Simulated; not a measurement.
# B2Na2P4K4, a composed functional: a self-consistent calculation at fixed positions

Program: an electronic-structure code (development build), plane waves with its own PAW datasets. The cell is a known structure type with other elements put in, at an estimated volume, with no exact symmetry. It was generated, and needn't be a real material.

## Input

Lengths are in Å, energies in eV and positions fractional. Keys for the starting density, mixing and convergence are left out.

```yaml
crystal:
  lattice:
    - [-0.04071938, 5.14227321, -0.03652689]
    - [6.36578896, -2.62225371, -0.00016904]
    - [-0.05434953, 2.64737423, -10.53617679]
  atoms:
    - { symbol: B, position: [0.504097, 0.999611, 0.998117] }
    - { symbol: Na, position: [0.298915, 0.458266, 0.86357] }
    - { symbol: Na, position: [0.707772, 0.540096, 0.130674] }
    - { symbol: P, position: [0.450944, 0.301688, 0.376285] }
    - { symbol: P, position: [0.529291, 0.689985, 0.628966] }
    - { symbol: K, position: [0.02705, 0.847721, 0.814226] }
    - { symbol: K, position: [0.975552, 0.157501, 0.179038] }
    - { symbol: B, position: [0.486987, 0.49426, 0.500739] }
    - { symbol: P, position: [0.341557, 0.757827, 0.097151] }
    - { symbol: P, position: [0.658745, 0.241364, 0.9121] }
    - { symbol: K, position: [0.181136, 0.766065, 0.407506] }
    - { symbol: K, position: [0.844125, 0.243205, 0.589272] }
kpoints:
  mp_grid: { grid: [4, 3, 2], shift: [0.5, 0.5, 0.5] }
magnetization:
  spin_polarized: false
scf:
  occupations: { method: fermi_dirac, width: 0.0376 }
  lower_state_search: "off"
hamiltonian:
  pseudopotentials: { kind: paw }
  xc:
    exchange: { pbe: { weight: 1.0, kappa: 0.928, mu: 0.2657 } }
    correlation: pbe
basis:
  ecutwfc: 420
```

## Result

- Free energy: -12567.4597 eV per cell, -1047.2883 eV per atom (its zero depends on the PAW datasets)
- Energy extrapolated to zero smearing: -12567.4597 eV per cell
- Valence electrons: 80
- k-points at the start of the run: 12
- Spin: not polarised

Electrons near each atom are the smooth valence density's integral over a sphere (radii in Å: B 1.15, Na 1.40, P 1.39, K 1.40). The spheres may overlap, only waves up to 11 Å⁻¹ are summed, and the values aren't ionic charges.

| Atom | Electrons |
|---|---|
| B 1 | 2.93 |
| Na 2 | 8.26 |
| Na 3 | 8.26 |
| P 4 | 4.67 |
| P 5 | 4.62 |
| K 6 | 7.82 |
| K 7 | 7.82 |
| B 8 | 2.97 |
| P 9 | 4.60 |
| P 10 | 4.69 |
| K 11 | 7.83 |
| K 12 | 7.83 |

Long-wave Fourier components of the smooth valence density, as its integral over the cell times exp(-iG·r), in electrons:

| h k l | d, Å | Re | Im |
|---|---|---|---|
| 0 0 1 | 10.517 | 5.56 | 0.13 |
| 0 1 0 | 6.345 | -8.69 | -0.39 |
| 0 1 -1 | 5.433 | 0.24 | 0.25 |
| 0 1 1 | 5.432 | -1.89 | -0.39 |
| 0 0 2 | 5.259 | 2.46 | -0.51 |
| 1 -1 1 | 4.686 | 0.05 | 0.13 |
| 1 -1 0 | 4.659 | 0.18 | 0.74 |
| 1 0 1 | 4.636 | 0.70 | 1.44 |
| 1 0 0 | 4.610 | 0.70 | -1.08 |
| 0 1 -2 | 4.049 | 1.50 | -1.50 |
| 0 1 2 | 4.048 | -6.66 | -0.37 |
| 1 -1 2 | 3.981 | -0.85 | 0.12 |
| 1 0 2 | 3.950 | 12.3 | -0.48 |
| 1 -1 -1 | 3.932 | 10.4 | -1.35 |

This state isn't known to be the ground state.
